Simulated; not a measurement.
# K4HgP2, PBE with spin-orbit coupling: a self-consistent calculation at fixed positions

Program: an electronic-structure code (development build), plane waves with its own PAW datasets. The cell is a crystal's, with a point defect. It was generated, and needn't be a real material.

## Input

Lengths are in Å, energies in eV and positions fractional. Keys for the starting density, mixing and convergence are left out.

```yaml
crystal:
  lattice:
    - [2.85608, 4.968813, -0.000551]
    - [-2.858183, 4.970027, 0.033058]
    - [-0.052592, -3.283184, 9.054915]
  atoms:
    - { symbol: K, position: [0.356235, 0.386379, 0.141924] }
    - { symbol: K, position: [0.606576, 0.639282, 0.827516] }
    - { symbol: Hg, position: [0.045608, 0.035394, 0.03548] }
    - { symbol: P, position: [0.081969, 0.102042, 0.263033] }
    - { symbol: K, position: [0.855711, 0.94066, 0.727557] }
    - { symbol: P, position: [0.205586, 0.223016, 0.635978] }
    - { symbol: K, position: [0.783819, 0.801945, 0.383155] }
kpoints:
  mp_grid: { grid: [4, 4, 2], shift: [0.0, 0.5, 0.5] }
magnetization:
  noncollinear: true
  spin_orbit: true
scf:
  occupations: { method: fermi_dirac }
hamiltonian:
  pseudopotentials: { kind: paw_fr }
  xc: pbe
basis:
  ecutwfc: 420
```

## Result

- Free energy: -21515.6331 eV per cell, -3073.6619 eV per atom (its zero depends on the PAW datasets)
- Energy extrapolated to zero smearing: -21515.5966 eV per cell
- Valence electrons: 66
- k-points at the start of the run: 16
- Spin: spinor wavefunctions, with every site's spin moment under 0.01 μB

Electrons near each atom are the smooth valence density's integral over a sphere (radii in Å: K 1.40, Hg 1.40, P 1.39). The spheres may overlap, only waves up to 11 Å⁻¹ are summed, and the values aren't ionic charges.

| Atom | Electrons |
|---|---|
| K 1 | 7.84 |
| K 2 | 7.82 |
| Hg 3 | 18.94 |
| P 4 | 4.77 |
| K 5 | 7.92 |
| P 6 | 4.04 |
| K 7 | 7.81 |

Long-wave Fourier components of the smooth valence density, as its integral over the cell times exp(-iG·r), in electrons:

| h k l | d, Å | Re | Im |
|---|---|---|---|
| 0 0 1 | 9.065 | 16.7 | -1.65 |
| 0 1 0 | 4.886 | 18.6 | 0.38 |
| 1 1 -1 | 4.883 | 16.7 | -8.23 |
| 1 0 0 | 4.867 | 16.0 | 1.00 |
| 1 1 0 | 4.677 | 8.53 | -2.68 |
| 1 0 -1 | 4.664 | 16.4 | -5.25 |
| 0 1 -1 | 4.635 | 13.6 | -5.66 |
| 0 0 2 | 4.533 | -0.21 | -6.08 |
| 0 1 1 | 4.030 | 0.91 | -6.95 |
| 1 1 -2 | 3.999 | 3.25 | 1.18 |
| 1 0 1 | 3.990 | -0.86 | -12.2 |
| 1 1 1 | 3.681 | 20.4 | -8.21 |
| 1 0 -2 | 3.675 | 26.1 | -0.73 |
| 0 1 -2 | 3.638 | 24.5 | 0.32 |

This state isn't known to be the ground state.
